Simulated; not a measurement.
# Ir2Mo2, PBE: a self-consistent calculation at fixed positions

Program: an electronic-structure code (development build), plane waves with its own PAW datasets. The cell is a known structure type with other elements put in, then strained and with its atoms displaced. It was generated, and needn't be a real material.

## Input

Lengths are in Å, energies in eV and positions fractional. Keys for the starting density, mixing and convergence are left out.

```yaml
crystal:
  lattice:
    - [2.922311, 3.577225, 0.009605]
    - [2.998701, -3.642704, -0.069781]
    - [0.029054, -0.032854, -2.917371]
  atoms:
    - { symbol: Ir, position: [0.217737, 0.788792, 0.492824] }
    - { symbol: Ir, position: [0.769621, 0.220364, 0.484682] }
    - { symbol: Mo, position: [0.2785, 0.267862, 0.012472] }
    - { symbol: Mo, position: [0.732604, 0.718728, 0.017042] }
kpoints:
  mp_grid: { grid: [4, 4, 6], shift: [0.0, 0.0, 0.5] }
magnetization:
  spin_polarized: false
scf:
  occupations: { method: fermi_dirac }
  lower_state_search: "off"
hamiltonian:
  pseudopotentials: { kind: paw }
  xc: pbe
basis:
  ecutwfc: 420
```

## Result

- Free energy: -33782.8917 eV per cell, -8445.7229 eV per atom (its zero depends on the PAW datasets)
- Energy extrapolated to zero smearing: -33782.8205 eV per cell
- Valence electrons: 62
- k-points at the start of the run: 48
- Spin: not polarised

Electrons near each atom are the smooth valence density's integral over a sphere (radii in Å: Ir 1.40, Mo 1.40). The spheres may overlap, only waves up to 11 Å⁻¹ are summed, and the values aren't ionic charges.

| Atom | Electrons |
|---|---|
| Ir 1 | 16.11 |
| Ir 2 | 16.09 |
| Mo 3 | 12.78 |
| Mo 4 | 12.77 |

Long-wave Fourier components of the smooth valence density, as its integral over the cell times exp(-iG·r), in electrons:

| h k l | d, Å | Re | Im |
|---|---|---|---|
| 0 1 0 | 4.625 | 2.42 | -0.31 |
| 1 0 0 | 4.530 | 1.25 | 0.28 |
| 1 -1 0 | 3.609 | -3.31 | -2.91 |
| 1 1 0 | 2.960 | 5.16 | 0.11 |
| 0 0 1 | 2.916 | -4.39 | -2.79 |
| 0 1 1 | 2.501 | -5.58 | -0.09 |
| 1 0 1 | 2.454 | -3.69 | -0.04 |
| 1 0 -1 | 2.451 | -4.85 | 0.00 |
| 0 1 -1 | 2.435 | -4.89 | 0.02 |
| 0 2 0 | 2.313 | -23.5 | -0.14 |
| 1 -1 -1 | 2.293 | 24.0 | 0.14 |
| 2 0 0 | 2.265 | -23.3 | -0.33 |
| 1 -2 0 | 2.245 | -9.41 | -0.56 |
| 1 -1 1 | 2.244 | 23.1 | 0.00 |

This state isn't known to be the ground state.
